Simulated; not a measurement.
# Ba6Sn2O2, BLYP: a self-consistent calculation at fixed positions

Program: an electronic-structure code (development build), plane waves with its own PAW datasets. The cell is strained, with displaced atoms. It was generated, and needn't be a real material.

## Input

Lengths are in Å, energies in eV and positions fractional. Keys for the starting density, mixing and convergence are left out.

```yaml
crystal:
  lattice:
    - [0.037034, 7.729632, 0.013384]
    - [7.758899, 0.037034, -0.004931]
    - [3.901453, 3.873869, -5.44478]
  atoms:
    - { symbol: Ba, position: [0.216678, 0.254663, 0.508961] }
    - { symbol: Ba, position: [0.782477, 0.796809, 0.465216] }
    - { symbol: Ba, position: [0.254175, 0.20958, 0.004182] }
    - { symbol: Ba, position: [0.237792, 0.721787, 0.051351] }
    - { symbol: Ba, position: [0.727728, 0.773081, 0.020314] }
    - { symbol: Ba, position: [0.719576, 0.240219, 0.991311] }
    - { symbol: Sn, position: [0.224259, 0.742577, 0.50895] }
    - { symbol: Sn, position: [0.757206, 0.244888, 0.493414] }
    - { symbol: O, position: [0.003803, 0.004714, 0.014774] }
    - { symbol: O, position: [0.520399, 0.521699, 0.980318] }
kpoints:
  mp_grid: { grid: [3, 3, 4], shift: [0.5, 0.5, 0.5] }
magnetization:
  spin_polarized: false
scf:
  occupations: { method: fermi_dirac, width: 0.0736 }
  lower_state_search: "off"
hamiltonian:
  pseudopotentials: { kind: paw }
  xc: blyp
basis:
  ecutwfc: 420
```

## Result

- Free energy: -49038.2300 eV per cell, -4903.8230 eV per atom (its zero depends on the PAW datasets)
- Energy extrapolated to zero smearing: -49038.2232 eV per cell
- Valence electrons: 100
- k-points at the start of the run: 18
- Spin: not polarised

Electrons near each atom are the smooth valence density's integral over a sphere (radii in Å: Ba 1.40, Sn 1.40, O 0.95). The spheres may overlap, only waves up to 11 Å⁻¹ are summed, and the values aren't ionic charges.

| Atom | Electrons |
|---|---|
| Ba 1 | 7.40 |
| Ba 2 | 7.45 |
| Ba 3 | 7.44 |
| Ba 4 | 7.42 |
| Ba 5 | 7.40 |
| Ba 6 | 7.41 |
| Sn 7 | 12.29 |
| Sn 8 | 12.28 |
| O 9 | 5.66 |
| O 10 | 5.58 |

Long-wave Fourier components of the smooth valence density, as the integral over the cell of the density times exp(-iG·r), in electrons:

| h k l | d, Å | Re | Im |
|---|---|---|---|
| 0 1 1 | 6.324 | 4.66 | -0.82 |
| 0 1 0 | 6.317 | 3.91 | 0.38 |
| 1 0 0 | 6.315 | 3.56 | 0.59 |
| 1 0 1 | 6.294 | -6.61 | -0.84 |
| 1 1 1 | 5.502 | 0.87 | -3.71 |
| 1 -1 0 | 5.450 | 0.73 | 1.70 |
| 0 0 1 | 5.449 | 1.00 | -3.61 |
| 0 2 1 | 3.879 | 21.0 | -3.87 |
| 1 1 0 | 3.875 | 20.5 | 3.14 |
| 1 1 2 | 3.869 | 19.7 | 0.55 |
| 2 0 1 | 3.865 | 20.2 | -0.12 |
| 1 -1 -1 | 3.860 | 20.0 | -1.11 |
| 1 -1 1 | 3.847 | 20.8 | -1.53 |
| 1 2 1 | 3.316 | 1.98 | 0.05 |

This state isn't known to be the ground state.
